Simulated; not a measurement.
# TlCs2F6Hg, PBEsol: a self-consistent calculation at fixed positions

Program: an electronic-structure code (development build), plane waves with its own PAW datasets. The cell is a known structure type with other elements put in, at an estimated volume. It was generated, and needn't be a real material.

## Input

Lengths are in Å, energies in eV and positions fractional. Keys for the starting density, mixing and convergence are left out.

```yaml
crystal:
  lattice:
    - [0.0, 4.77554, 4.77554]
    - [4.77554, 0.0, 4.77554]
    - [4.77554, 4.77554, 0.0]
  atoms:
    - { symbol: Tl, position: [0.5, 0.5, 0.5] }
    - { symbol: Cs, position: [0.25, 0.25, 0.25] }
    - { symbol: Cs, position: [0.75, 0.75, 0.75] }
    - { symbol: F, position: [0.77, 0.23, 0.23] }
    - { symbol: F, position: [0.23, 0.77, 0.23] }
    - { symbol: F, position: [0.23, 0.77, 0.77] }
    - { symbol: F, position: [0.77, 0.23, 0.77] }
    - { symbol: F, position: [0.23, 0.23, 0.77] }
    - { symbol: F, position: [0.77, 0.77, 0.23] }
    - { symbol: Hg, position: [0.0, 0.0, 0.0] }
kpoints:
  mp_grid: { grid: [3, 3, 3], shift: [0.0, 0.0, 0.0] }
magnetization:
  spin_polarized: false
scf:
  occupations: { method: fermi_dirac, width: 0.0499 }
  lower_state_search: "off"
hamiltonian:
  pseudopotentials: { kind: paw }
  xc: pbesol
basis:
  ecutwfc: 420
```

## Result

- Free energy: -40941.3776 eV per cell, -4094.1378 eV per atom (its zero depends on the PAW datasets)
- Energy extrapolated to zero smearing: -40941.3666 eV per cell
- Valence electrons: 93
- k-points at the start of the run: 4
- Spin: not polarised

Electrons near each atom are the smooth valence density's integral over a sphere (radii in Å: Tl 1.40, Cs 1.40, F 0.96, Hg 1.40). The spheres may overlap, only waves up to 11 Å⁻¹ are summed, and the values aren't ionic charges.

| Atom | Electrons |
|---|---|
| Tl 1 | 11.05 |
| Cs 2 | 6.67 |
| Cs 3 | 6.67 |
| F 4 | 6.62 |
| F 5 | 6.62 |
| F 6 | 6.62 |
| F 7 | 6.62 |
| F 8 | 6.62 |
| F 9 | 6.62 |
| Hg 10 | 18.55 |

Long-wave Fourier components of the smooth valence density, as its integral over the cell times exp(-iG·r), in electrons:

| h k l | d, Å | Re | Im |
|---|---|---|---|
| 0 1 0 | 5.514 | 11.6 | 0.00 |
| 1 0 0 | 5.514 | 11.6 | 0.00 |
| 1 1 1 | 5.514 | 11.6 | 0.00 |
| 0 0 1 | 5.514 | 11.6 | 0.00 |
| 0 1 1 | 4.776 | 28.0 | 0.00 |
| 1 0 1 | 4.776 | 28.0 | 0.00 |
| 1 1 0 | 4.776 | 28.0 | 0.00 |
| 1 2 1 | 3.377 | 17.7 | 0.00 |
| 1 -1 0 | 3.377 | 17.7 | 0.00 |
| 2 1 1 | 3.377 | 17.7 | 0.00 |
| 0 1 -1 | 3.377 | 17.7 | 0.00 |
| 1 0 -1 | 3.377 | 17.7 | 0.00 |
| 1 1 2 | 3.377 | 17.7 | 0.00 |
| 0 2 1 | 2.880 | 4.14 | 0.00 |

This state isn't known to be the ground state.
